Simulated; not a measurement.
# Li2Cu4O8, a composed functional: a self-consistent calculation at fixed positions

Program: an electronic-structure code (development build), plane waves with its own PAW datasets. The cell is a known structure type with other elements put in, at an estimated volume. It was generated, and needn't be a real material.

## Input

Lengths are in Å, energies in eV and positions fractional. Keys for the starting density, mixing and convergence are left out.

```yaml
crystal:
  lattice:
    - [0.0, 4.14783914, 4.14783914]
    - [4.14783914, 0.0, 4.14783914]
    - [4.14783914, 4.14783914, 0.0]
  atoms:
    - { symbol: Li, position: [0.0, 0.0, 0.0] }
    - { symbol: Li, position: [0.25, 0.25, 0.25] }
    - { symbol: Cu, position: [0.625, 0.625, 0.625] }
    - { symbol: Cu, position: [0.125, 0.625, 0.625] }
    - { symbol: Cu, position: [0.625, 0.625, 0.125] }
    - { symbol: Cu, position: [0.625, 0.125, 0.625] }
    - { symbol: O, position: [0.39, 0.39, 0.39] }
    - { symbol: O, position: [0.42, 0.86, 0.86] }
    - { symbol: O, position: [0.39, 0.39, 0.83] }
    - { symbol: O, position: [0.86, 0.42, 0.86] }
    - { symbol: O, position: [0.83, 0.39, 0.39] }
    - { symbol: O, position: [0.86, 0.86, 0.86] }
    - { symbol: O, position: [0.39, 0.83, 0.39] }
    - { symbol: O, position: [0.86, 0.86, 0.42] }
kpoints:
  mp_grid: { grid: [4, 4, 4], shift: [0.0, 0.0, 0.0] }
magnetization:
  spin_polarized: false
scf:
  occupations: { method: gaussian, width: 0.2405 }
  lower_state_search: "off"
hamiltonian:
  pseudopotentials: { kind: paw }
  xc: { exchange: r2scan, correlation: pbesol }
basis:
  ecutwfc: 500
```

## Result

- Free energy: -31504.3199 eV per cell, -2250.3086 eV per atom (its zero depends on the PAW datasets)
- Energy extrapolated to zero smearing: -31504.0772 eV per cell
- Valence electrons: 130
- k-points at the start of the run: 8
- Spin: not polarised

Electrons near each atom are the smooth valence density's integral over a sphere (radii in Å: Li 1.40, Cu 1.40, O 0.95). The spheres may overlap, only waves up to 11 Å⁻¹ are summed, and the values aren't ionic charges.

| Atom | Electrons |
|---|---|
| Li 1 | 3.26 |
| Li 2 | 3.26 |
| Cu 3 | 19.44 |
| Cu 4 | 19.44 |
| Cu 5 | 19.44 |
| Cu 6 | 19.44 |
| O 7 | 5.63 |
| O 8 | 5.63 |
| O 9 | 5.63 |
| O 10 | 5.63 |
| O 11 | 5.63 |
| O 12 | 5.63 |
| O 13 | 5.63 |
| O 14 | 5.63 |

Long-wave Fourier components of the smooth valence density, as its integral over the cell times exp(-iG·r), in electrons:

| h k l | d, Å | Re | Im |
|---|---|---|---|
| 0 0 1 | 4.790 | -25.5 | 25.5 |
| 0 1 0 | 4.790 | -25.5 | 25.5 |
| 1 0 0 | 4.790 | -25.5 | 25.5 |
| 1 1 1 | 4.790 | -25.5 | -25.5 |
| 1 2 1 | 2.933 | 5.00 | 0.00 |
| 2 1 1 | 2.933 | 5.00 | 0.00 |
| 0 1 -1 | 2.933 | 5.00 | 0.00 |
| 1 0 -1 | 2.933 | 5.00 | 0.00 |
| 1 1 2 | 2.933 | 5.00 | 0.00 |
| 1 -1 0 | 2.933 | 5.00 | 0.00 |
| 0 1 2 | 2.501 | 19.2 | 19.2 |
| 0 2 1 | 2.501 | 19.2 | 19.2 |
| 1 0 2 | 2.501 | 19.2 | 19.2 |
| 1 1 -1 | 2.501 | 19.2 | -19.2 |

This state isn't known to be the ground state.
